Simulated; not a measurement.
# GeBaGaH, a composed functional: a self-consistent calculation at fixed positions

Program: an electronic-structure code (development build), plane waves with its own PAW datasets. The cell is strained, with displaced atoms. It was generated, and needn't be a real material.

## Input

Lengths are in Å, energies in eV and positions fractional. Keys for the starting density, mixing and convergence are left out.

```yaml
crystal:
  lattice:
    - [2.149542, 3.730242, -0.001773]
    - [-2.153659, 3.732618, -0.001467]
    - [-0.000367, -0.00224, 5.147858]
  atoms:
    - { symbol: Ge, position: [0.360784, 0.323776, 0.440999] }
    - { symbol: Ba, position: [0.03397, 0.979218, 0.002445] }
    - { symbol: Ga, position: [0.699055, 0.624026, 0.552399] }
    - { symbol: H, position: [0.647666, 0.701681, 0.880334] }
kpoints:
  mp_grid: { grid: [3, 3, 2], shift: [0, 0, 0] }
magnetization:
  spin_polarized: false
scf:
  occupations: { method: fermi_dirac }
hamiltonian:
  pseudopotentials: { kind: paw }
  xc: { preset: r2scan0, exx: 0.152 }
basis:
  ecutwfc: 500
```

## Result

The hybrid ran on the mesh above. Its free energy and density were then corrected to a 5×5×4 mesh, by adding the change that an r2SCAN run showed between the two meshes.

- Free energy: -14074.7191 eV per cell, -3518.6798 eV per atom (its zero depends on the PAW datasets)
- Valence electrons: 38
- k-points at the start of the run: 10
- Spin: not polarised

Electrons near each atom are the smooth valence density's integral over a sphere (radii in Å: Ge 1.40, Ba 1.40, Ga 1.40, H 0.66). The spheres may overlap, only waves up to 11 Å⁻¹ are summed, and the values aren't ionic charges.

| Atom | Electrons |
|---|---|
| Ge 1 | 13.06 |
| Ba 2 | 7.40 |
| Ga 3 | 12.19 |
| H 4 | 0.70 |

Long-wave Fourier components of the smooth valence density, as its integral over the cell times exp(-iG·r), in electrons:

| h k l | d, Å | Re | Im |
|---|---|---|---|
| 0 0 1 | 5.148 | -14.7 | -0.27 |
| 1 1 0 | 3.731 | -4.62 | -0.07 |
| 0 1 0 | 3.730 | -7.60 | -1.28 |
| 1 0 0 | 3.726 | -6.06 | 0.83 |
| 1 1 -1 | 3.022 | 4.24 | -1.09 |
| 0 1 -1 | 3.021 | 19.2 | 3.73 |
| 1 1 1 | 3.020 | 16.9 | -1.54 |
| 0 1 1 | 3.020 | 7.70 | 2.32 |
| 1 0 -1 | 3.019 | 17.6 | -2.52 |
| 1 0 1 | 3.018 | 5.60 | -0.51 |
| 0 0 2 | 2.574 | 15.4 | 1.42 |
| 1 2 0 | 2.155 | 16.5 | 1.89 |
| 2 1 0 | 2.153 | 16.4 | -3.56 |
| 1 -1 0 | 2.152 | 15.8 | -5.38 |

This state isn't known to be the ground state.
